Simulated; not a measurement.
# Eu4Cd8, PBE: a self-consistent calculation at fixed positions

Program: an electronic-structure code (development build), plane waves with its own PAW datasets. The cell is a slab in vacuum. It was generated, and needn't be a real material.

## Input

Lengths are in Å, energies in eV and positions fractional. Keys for the starting density, mixing and convergence are left out.

```yaml
crystal:
  lattice:
    - [5.084166, 0.0, 0.0]
    - [2.591805, 5.814168, 0.0]
    - [0.0, 0.0, 18.39068]
  atoms:
    - { symbol: Eu, position: [0.684216, 0.122214, 0.248065] }
    - { symbol: Eu, position: [0.131934, 0.126922, 0.555713] }
    - { symbol: Eu, position: [0.852651, 0.798095, 0.061468] }
    - { symbol: Eu, position: [0.334976, 0.730013, 0.383262] }
    - { symbol: Cd, position: [0.112036, 0.207294, 0.119466] }
    - { symbol: Cd, position: [0.677245, 0.167357, 0.409847] }
    - { symbol: Cd, position: [0.039407, 0.488705, 0.231052] }
    - { symbol: Cd, position: [0.475138, 0.481005, 0.559223] }
    - { symbol: Cd, position: [0.400855, 0.770016, 0.186396] }
    - { symbol: Cd, position: [0.919313, 0.673953, 0.475761] }
    - { symbol: Cd, position: [0.514228, 0.396846, 0.058152] }
    - { symbol: Cd, position: [0.073845, 0.32362, 0.386552] }
kpoints:
  mp_grid: { grid: [4, 3, 1], shift: [0.0, 0.0, 0.0] }
magnetization:
  spin_polarized: false
scf:
  occupations: { method: fermi_dirac }
  lower_state_search: "off"
hamiltonian:
  pseudopotentials: { kind: paw }
  xc: pbe
basis:
  ecutwfc: 420
```

## Result

- Free energy: -101074.7246 eV per cell, -8422.8937 eV per atom (its zero depends on the PAW datasets)
- Energy extrapolated to zero smearing: -101072.8249 eV per cell
- Valence electrons: 228
- k-points at the start of the run: 7
- Spin: not polarised

Electrons near each atom are the smooth valence density's integral over a sphere (radii in Å: Eu 1.40, Cd 1.40). The spheres may overlap, only waves up to 11 Å⁻¹ are summed, and the values aren't ionic charges.

| Atom | Electrons |
|---|---|
| Eu 1 | 14.70 |
| Eu 2 | 14.68 |
| Eu 3 | 14.68 |
| Eu 4 | 14.72 |
| Cd 5 | 18.80 |
| Cd 6 | 18.86 |
| Cd 7 | 18.77 |
| Cd 8 | 18.70 |
| Cd 9 | 18.74 |
| Cd 10 | 18.84 |
| Cd 11 | 18.69 |
| Cd 12 | 18.90 |

Long-wave Fourier components of the smooth valence density, as its integral over the cell times exp(-iG·r), in electrons:

| h k l | d, Å | Re | Im |
|---|---|---|---|
| 0 0 1 | 18.391 | -39.0 | -106 |
| 0 0 2 | 9.195 | 36.0 | -26.8 |
| 0 0 3 | 6.130 | -31.9 | -29.5 |
| 0 1 0 | 5.814 | -27.7 | -21.7 |
| 0 1 1 | 5.544 | 0.16 | 12.1 |
| 0 1 -1 | 5.544 | 16.0 | 1.36 |
| 0 1 2 | 4.914 | -11.3 | 3.02 |
| 0 1 -2 | 4.914 | -12.7 | -8.50 |
| 1 1 0 | 4.673 | 4.92 | 4.19 |
| 1 0 0 | 4.644 | 9.01 | -8.65 |
| 0 0 4 | 4.598 | -9.17 | -6.42 |
| 1 1 1 | 4.529 | -4.97 | 10.3 |
| 1 1 -1 | 4.529 | -4.34 | -10.9 |
| 1 0 1 | 4.502 | -13.0 | -7.72 |

This state isn't known to be the ground state.
